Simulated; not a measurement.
# CaZrSb2Cu2, r2SCAN: a self-consistent calculation at fixed positions

Program: an electronic-structure code (development build), plane waves with its own PAW datasets. The cell is a crystal's, with a point defect. It was generated, and needn't be a real material.

## Input

Lengths are in Å, energies in eV and positions fractional. Keys for the starting density, mixing and convergence are left out.

```yaml
crystal:
  lattice:
    - [4.302518, 0.04034, 0.065641]
    - [-2.116324, 3.687984, 0.050267]
    - [0.120134, 0.175587, 7.965442]
  atoms:
    - { symbol: Ca, position: [0.895914, 0.985695, 0.982881] }
    - { symbol: Zr, position: [0.920611, 0.960469, 0.51495] }
    - { symbol: Sb, position: [0.371244, 0.694644, 0.725745] }
    - { symbol: Sb, position: [0.630869, 0.315107, 0.242334] }
    - { symbol: Cu, position: [0.336785, 0.667007, 0.261071] }
    - { symbol: Cu, position: [0.636486, 0.289342, 0.783043] }
kpoints:
  mp_grid: { grid: [5, 5, 3], shift: [0.0, 0.0, 0.0] }
magnetization:
  spin_polarized: false
scf:
  occupations: { method: fermi_dirac }
  lower_state_search: "off"
hamiltonian:
  pseudopotentials: { kind: paw }
  xc: r2scan
basis:
  ecutwfc: 500
```

## Result

- Free energy: -32278.8095 eV per cell, -5379.8016 eV per atom (its zero depends on the PAW datasets)
- Energy extrapolated to zero smearing: -32278.7501 eV per cell
- Valence electrons: 90
- k-points at the start of the run: 38
- Spin: not polarised

Electrons near each atom are the smooth valence density's integral over a sphere (radii in Å: Ca 1.40, Zr 1.40, Sb 1.40, Cu 1.40). The spheres may overlap, only waves up to 11 Å⁻¹ are summed, and the values aren't ionic charges.

| Atom | Electrons |
|---|---|
| Ca 1 | 8.58 |
| Zr 2 | 9.92 |
| Sb 3 | 13.55 |
| Sb 4 | 13.38 |
| Cu 5 | 18.81 |
| Cu 6 | 18.87 |

Long-wave Fourier components of the smooth valence density, as its integral over the cell times exp(-iG·r), in electrons:

| h k l | d, Å | Re | Im |
|---|---|---|---|
| 0 0 1 | 7.957 | -0.60 | 1.46 |
| 0 0 2 | 3.978 | -37.7 | 4.51 |
| 1 0 0 | 3.749 | -21.5 | 6.15 |
| 0 1 0 | 3.705 | -5.90 | 1.01 |
| 1 -1 0 | 3.691 | -13.0 | 6.04 |
| 1 0 1 | 3.456 | -12.8 | 4.44 |
| 0 1 1 | 3.417 | 9.29 | -1.10 |
| 1 -1 1 | 3.353 | 5.54 | -4.10 |
| 1 -1 -1 | 3.344 | -9.65 | -3.24 |
| 1 0 -1 | 3.330 | 9.31 | 6.06 |
| 0 1 -1 | 3.304 | -9.81 | -12.6 |
| 1 0 2 | 2.796 | 31.6 | 5.07 |
| 0 1 2 | 2.773 | 31.7 | 1.23 |
| 1 -1 2 | 2.711 | 33.7 | -0.04 |

This state isn't known to be the ground state.
